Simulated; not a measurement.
# YKS2, PBE: a self-consistent calculation at fixed positions

Program: an electronic-structure code (development build), plane waves with its own PAW datasets. The cell is strained, with displaced atoms. It was generated, and needn't be a real material.

## Input

Lengths are in Å, energies in eV and positions fractional. Keys for the starting density, mixing and convergence are left out.

```yaml
crystal:
  lattice:
    - [4.076794, 0.01149, -0.009695]
    - [-2.028446, 3.658252, 0.003649]
    - [-0.02422, -2.445172, 7.429504]
  atoms:
    - { symbol: "Y", position: [0.505052, 0.957641, 0.520309] }
    - { symbol: K, position: [0.0564, 0.098051, 0.008221] }
    - { symbol: S, position: [0.228414, 0.444301, 0.677816] }
    - { symbol: S, position: [0.821675, 0.568698, 0.295415] }
kpoints:
  mp_grid: { grid: [5, 5, 3], shift: [0.0, 0.5, 0.0] }
magnetization:
  spin_polarized: false
scf:
  occupations: { method: fermi_dirac, width: 0.0354 }
  lower_state_search: "off"
hamiltonian:
  pseudopotentials: { kind: paw }
  xc: pbe
basis:
  ecutwfc: 420
```

## Result

- Free energy: -7197.7997 eV per cell, -1799.4499 eV per atom (its zero depends on the PAW datasets)
- Energy extrapolated to zero smearing: -7197.7997 eV per cell
- Valence electrons: 32
- k-points at the start of the run: 38
- Spin: not polarised

Electrons near each atom are the smooth valence density's integral over a sphere (radii in Å: Y 1.40, K 1.40, S 1.32). The spheres may overlap, only waves up to 11 Å⁻¹ are summed, and the values aren't ionic charges.

| Atom | Electrons |
|---|---|
| Y 1 | 8.84 |
| K 2 | 7.84 |
| S 3 | 5.45 |
| S 4 | 5.32 |

Long-wave Fourier components of the smooth valence density, as the integral over the cell of the density times exp(-iG·r), in electrons:

| h k l | d, Å | Re | Im |
|---|---|---|---|
| 0 0 1 | 7.429 | -5.30 | 0.36 |
| 0 0 2 | 3.714 | 6.78 | -3.14 |
| 0 1 -1 | 3.616 | -0.97 | -5.51 |
| 1 0 0 | 3.523 | 1.28 | -2.14 |
| 1 -1 0 | 3.512 | 0.40 | 3.22 |
| 0 1 0 | 3.480 | 4.24 | -1.41 |
| 1 0 -1 | 3.405 | 4.90 | 0.47 |
| 1 -1 1 | 3.382 | 4.57 | -1.08 |
| 0 1 -2 | 3.062 | 14.3 | -0.98 |
| 1 -1 -1 | 3.002 | 14.7 | -0.31 |
| 1 0 1 | 3.000 | 14.0 | -3.12 |
| 0 1 1 | 2.829 | 2.22 | -3.55 |
| 1 0 -2 | 2.793 | 1.79 | -2.91 |
| 1 -1 2 | 2.774 | 3.33 | 3.42 |

This state isn't known to be the ground state.
